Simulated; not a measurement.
# TbH2Co3, a composed functional: a self-consistent calculation at fixed positions

Program: an electronic-structure code (development build), plane waves with its own PAW datasets. The cell is a known structure type with other elements put in, at an estimated volume. It was generated, and needn't be a real material.

## Input

Lengths are in Å, energies in eV and positions fractional. Keys for the starting density, mixing and convergence are left out.

```yaml
crystal:
  lattice:
    - [5.03604856, 0.0, 0.0]
    - [-2.51802428, 4.36135028, 0.0]
    - [0.0, 0.0, 3.00287358]
  atoms:
    - { symbol: Tb, position: [0.0, 0.0, 0.0] }
    - { symbol: H, position: [0.3333, 0.6667, 0.0] }
    - { symbol: H, position: [0.6666, 0.3333, 0.0] }
    - { symbol: Co, position: [0.5, 0.0, 0.5] }
    - { symbol: Co, position: [0.5, 0.5, 0.5] }
    - { symbol: Co, position: [0.0, 0.5, 0.5] }
kpoints:
  mp_grid: { grid: [4, 4, 6], shift: [0.0, 0.0, 0.0] }
magnetization:
  spin_polarized: false
scf:
  occupations: { method: fermi_dirac }
  lower_state_search: "off"
hamiltonian:
  pseudopotentials: { kind: paw }
  xc: { exchange: rpbe, correlation: lda }
basis:
  ecutwfc: 420
```

## Result

- Free energy: -25536.7184 eV per cell, -4256.1197 eV per atom (its zero depends on the PAW datasets)
- Energy extrapolated to zero smearing: -25536.3308 eV per cell
- Valence electrons: 72
- k-points at the start of the run: 28
- Spin: not polarised

Electrons near each atom are the smooth valence density's integral over a sphere (radii in Å: Tb 1.40, H 0.66, Co 1.39). The spheres may overlap, only waves up to 11 Å⁻¹ are summed, and the values aren't ionic charges.

| Atom | Electrons |
|---|---|
| Tb 1 | 17.00 |
| H 2 | 0.59 |
| H 3 | 0.59 |
| Co 4 | 16.70 |
| Co 5 | 16.70 |
| Co 6 | 16.70 |

Long-wave Fourier components of the smooth valence density, as its integral over the cell times exp(-iG·r), in electrons:

| h k l | d, Å | Re | Im |
|---|---|---|---|
| 0 1 0 | 4.361 | -0.77 | 0.00 |
| 1 0 0 | 4.361 | -0.77 | 0.00 |
| 1 -1 0 | 4.361 | -0.77 | 0.00 |
| 0 0 1 | 3.003 | -25.1 | 0.00 |
| 1 1 0 | 2.518 | -0.32 | 0.00 |
| 1 -2 0 | 2.518 | -0.32 | 0.00 |
| 2 -1 0 | 2.518 | -0.32 | 0.00 |
| 0 1 1 | 2.473 | 20.6 | 0.00 |
| 0 1 -1 | 2.473 | 20.6 | 0.00 |
| 1 0 1 | 2.473 | 20.6 | 0.00 |
| 1 0 -1 | 2.473 | 20.6 | 0.00 |
| 1 -1 1 | 2.473 | 20.6 | 0.00 |
| 1 -1 -1 | 2.473 | 20.6 | 0.00 |
| 0 2 0 | 2.181 | 39.0 | 0.00 |

A later search on this cell and these settings reached a state 5.3 meV per atom lower, so the state above isn't the ground state.
